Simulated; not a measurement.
# LiS, a composed functional: a self-consistent calculation at fixed positions

Program: an electronic-structure code (development build), plane waves with its own PAW datasets. The cell is a known structure type with other elements put in, then strained and with its atoms displaced. It was generated, and needn't be a real material.

## Input

Lengths are in Å, energies in eV and positions fractional. Keys for the starting density, mixing and convergence are left out.

```yaml
crystal:
  lattice:
    - [2.971598, -0.007021, 0.00062]
    - [-1.49188, 2.591819, 0.006304]
    - [0.000961, 0.011832, 4.620655]
  atoms:
    - { symbol: Li, position: [0.338959, 0.663577, 0.496245] }
    - { symbol: S, position: [0.027788, 0.99945, 0.01826] }
kpoints:
  mp_grid: { grid: [7, 7, 4], shift: [0.0, 0.0, 0.5] }
magnetization:
  spin_polarized: false
scf:
  occupations: { method: gaussian, width: 0.0153 }
  lower_state_search: "off"
hamiltonian:
  pseudopotentials: { kind: paw }
  xc: { exchange: { b88: 0.83, pbe: 0.17 }, correlation: pbesol }
basis:
  ecutwfc: 420
```

## Result

- Free energy: -1113.5223 eV per cell, -556.7612 eV per atom (its zero depends on the PAW datasets)
- Energy extrapolated to zero smearing: -1113.5221 eV per cell
- Valence electrons: 9
- k-points at the start of the run: 98
- Spin: not polarised

Electrons near each atom are the smooth valence density's integral over a sphere (radii in Å: Li 1.40, S 1.32). The spheres may overlap, only waves up to 11 Å⁻¹ are summed, and the values aren't ionic charges.

| Atom | Electrons |
|---|---|
| Li 1 | 2.45 |
| S 2 | 5.06 |

Long-wave Fourier components of the smooth valence density, as its integral over the cell times exp(-iG·r), in electrons:

| h k l | d, Å | Re | Im |
|---|---|---|---|
| 0 0 1 | 4.621 | 2.11 | -0.56 |
| 0 1 0 | 2.588 | 1.06 | 1.48 |
| 1 -1 0 | 2.582 | 1.14 | 1.18 |
| 1 0 0 | 2.572 | 1.01 | -1.79 |
| 0 0 2 | 2.310 | 2.73 | -0.19 |
| 0 1 1 | 2.263 | 2.11 | -1.50 |
| 1 -1 -1 | 2.256 | 1.94 | -1.52 |
| 0 1 -1 | 2.253 | 2.02 | -1.24 |
| 1 -1 1 | 2.252 | 1.94 | -1.77 |
| 1 0 1 | 2.250 | 2.02 | 1.01 |
| 1 0 -1 | 2.244 | 2.12 | 1.26 |
| 0 1 2 | 1.728 | -0.51 | 1.10 |
| 1 -1 -2 | 1.724 | -0.30 | 1.28 |
| 1 0 2 | 1.721 | -0.43 | -1.31 |

This state isn't known to be the ground state.
